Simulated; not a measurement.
# Ba2Ge2K2S7, PBE: a self-consistent calculation at fixed positions

Program: an electronic-structure code (development build), plane waves with its own PAW datasets. The cell is a crystal's, with a point defect. It was generated, and needn't be a real material.

## Input

Lengths are in Å, energies in eV and positions fractional. Keys for the starting density, mixing and convergence are left out.

```yaml
crystal:
  lattice:
    - [6.672438, -0.040079, -0.017743]
    - [-0.041407, 6.860707, 0.054046]
    - [-2.795439, 0.083286, 8.523574]
  atoms:
    - { symbol: Ba, position: [0.182484, 0.510059, 0.528046] }
    - { symbol: Ba, position: [0.805833, 0.993904, 0.458618] }
    - { symbol: Ge, position: [0.760828, 0.551599, 0.681418] }
    - { symbol: Ge, position: [0.22549, 0.047007, 0.30914] }
    - { symbol: K, position: [0.252146, 0.550821, 0.048364] }
    - { symbol: K, position: [0.770769, 0.990637, 0.002726] }
    - { symbol: S, position: [0.424829, 0.052669, 0.156158] }
    - { symbol: S, position: [0.000662, 0.785587, 0.699719] }
    - { symbol: S, position: [0.940861, 0.257858, 0.293469] }
    - { symbol: S, position: [0.028648, 0.269967, 0.724253] }
    - { symbol: S, position: [0.030651, 0.745764, 0.321195] }
    - { symbol: S, position: [0.594313, 0.583531, 0.426776] }
    - { symbol: S, position: [0.409318, 0.13364, 0.566308] }
kpoints:
  mp_grid: { grid: [3, 3, 2], shift: [0.5, 0.5, 0.0] }
magnetization:
  spin_polarized: false
scf:
  occupations: { method: fermi_dirac }
  lower_state_search: "off"
hamiltonian:
  pseudopotentials: { kind: paw }
  xc: pbe
basis:
  ecutwfc: 420
```

## Result

- Free energy: -29887.6171 eV per cell, -2299.0475 eV per atom (its zero depends on the PAW datasets)
- Energy extrapolated to zero smearing: -29887.4959 eV per cell
- Valence electrons: 108
- k-points at the start of the run: 10
- Spin: not polarised

Electrons near each atom are the smooth valence density's integral over a sphere (radii in Å: Ba 1.40, Ge 1.40, K 1.40, S 1.32). The spheres may overlap, only waves up to 11 Å⁻¹ are summed, and the values aren't ionic charges.

| Atom | Electrons |
|---|---|
| Ba 1 | 7.65 |
| Ba 2 | 7.61 |
| Ge 3 | 13.01 |
| Ge 4 | 13.07 |
| K 5 | 7.79 |
| K 6 | 7.81 |
| S 7 | 5.31 |
| S 8 | 5.45 |
| S 9 | 5.39 |
| S 10 | 5.18 |
| S 11 | 5.48 |
| S 12 | 5.29 |
| S 13 | 5.23 |

Long-wave Fourier components of the smooth valence density, as its integral over the cell times exp(-iG·r), in electrons:

| h k l | d, Å | Re | Im |
|---|---|---|---|
| 0 0 1 | 8.515 | -24.5 | -7.97 |
| 0 1 0 | 6.860 | 4.56 | 0.88 |
| 1 0 0 | 6.335 | 16.3 | -2.05 |
| 1 0 -1 | 6.078 | 13.4 | -5.36 |
| 0 1 1 | 5.383 | -0.34 | -21.9 |
| 0 1 -1 | 5.302 | 9.44 | 22.3 |
| 1 -1 0 | 4.669 | 5.65 | -5.47 |
| 1 1 0 | 4.639 | -8.53 | -0.61 |
| 1 -1 -1 | 4.589 | -9.35 | 12.6 |
| 1 1 -1 | 4.510 | 5.31 | 16.0 |
| 1 0 1 | 4.456 | -23.4 | 1.25 |
| 0 0 2 | 4.258 | -3.33 | -5.96 |
| 1 0 -2 | 4.196 | -15.6 | -3.30 |
| 1 1 1 | 3.743 | 3.02 | 6.00 |

This state isn't known to be the ground state.
